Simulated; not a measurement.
# Yb2Ni2In4, PBE: a self-consistent calculation at fixed positions

Program: an electronic-structure code (development build), plane waves with its own PAW datasets. The cell is a known structure type with other elements put in, then strained and with its atoms displaced. It was generated, and needn't be a real material.

## Input

Lengths are in Å, energies in eV and positions fractional. Keys for the starting density, mixing and convergence are left out.

```yaml
crystal:
  lattice:
    - [4.3792, 0.028693, -0.054934]
    - [2.154484, -5.326772, -0.063647]
    - [0.092784, -0.049934, -7.690329]
  atoms:
    - { symbol: Yb, position: [0.456134, 0.17836, 0.751746] }
    - { symbol: Yb, position: [0.587586, 0.851048, 0.246439] }
    - { symbol: Ni, position: [0.798772, 0.570676, 0.753077] }
    - { symbol: Ni, position: [0.355506, 0.420487, 0.223638] }
    - { symbol: In, position: [0.1727, 0.728938, 0.927185] }
    - { symbol: In, position: [0.785694, 0.320305, 0.437737] }
    - { symbol: In, position: [0.82026, 0.311069, 0.061833] }
    - { symbol: In, position: [0.188903, 0.666716, 0.554708] }
kpoints:
  mp_grid: { grid: [5, 4, 3], shift: [0.0, 0.5, 0.5] }
magnetization:
  spin_polarized: false
scf:
  occupations: { method: fermi_dirac }
  lower_state_search: "off"
hamiltonian:
  pseudopotentials: { kind: paw }
  xc: pbe
basis:
  ecutwfc: 420
```

## Result

- Free energy: -61662.2518 eV per cell, -7707.7815 eV per atom (its zero depends on the PAW datasets)
- Energy extrapolated to zero smearing: -61662.1011 eV per cell
- Valence electrons: 136
- k-points at the start of the run: 30
- Spin: not polarised

Electrons near each atom are the smooth valence density's integral over a sphere (radii in Å: Yb 1.40, Ni 1.38, In 1.40). The spheres may overlap, only waves up to 11 Å⁻¹ are summed, and the values aren't ionic charges.

| Atom | Electrons |
|---|---|
| Yb 1 | 22.03 |
| Yb 2 | 21.98 |
| Ni 3 | 17.62 |
| Ni 4 | 17.78 |
| In 5 | 11.55 |
| In 6 | 11.61 |
| In 7 | 11.68 |
| In 8 | 11.61 |

Long-wave Fourier components of the smooth valence density, as its integral over the cell times exp(-iG·r), in electrons:

| h k l | d, Å | Re | Im |
|---|---|---|---|
| 0 0 1 | 7.688 | 3.41 | 0.47 |
| 0 1 0 | 5.340 | -23.2 | -2.53 |
| 0 1 1 | 4.414 | 6.99 | -3.37 |
| 0 1 -1 | 4.359 | -3.50 | 2.46 |
| 1 0 0 | 4.070 | -25.3 | 7.96 |
| 1 1 0 | 4.032 | -10.9 | 11.1 |
| 0 0 2 | 3.844 | -41.0 | -3.29 |
| 1 0 1 | 3.624 | 1.48 | 10.9 |
| 1 1 1 | 3.612 | -4.07 | -8.37 |
| 1 0 -1 | 3.571 | -0.86 | -13.6 |
| 1 1 -1 | 3.530 | 4.18 | 6.93 |
| 0 1 2 | 3.140 | -4.68 | 6.33 |
| 0 1 -2 | 3.100 | 2.27 | -2.85 |
| 1 1 2 | 2.822 | 50.4 | -6.86 |

This state isn't known to be the ground state.
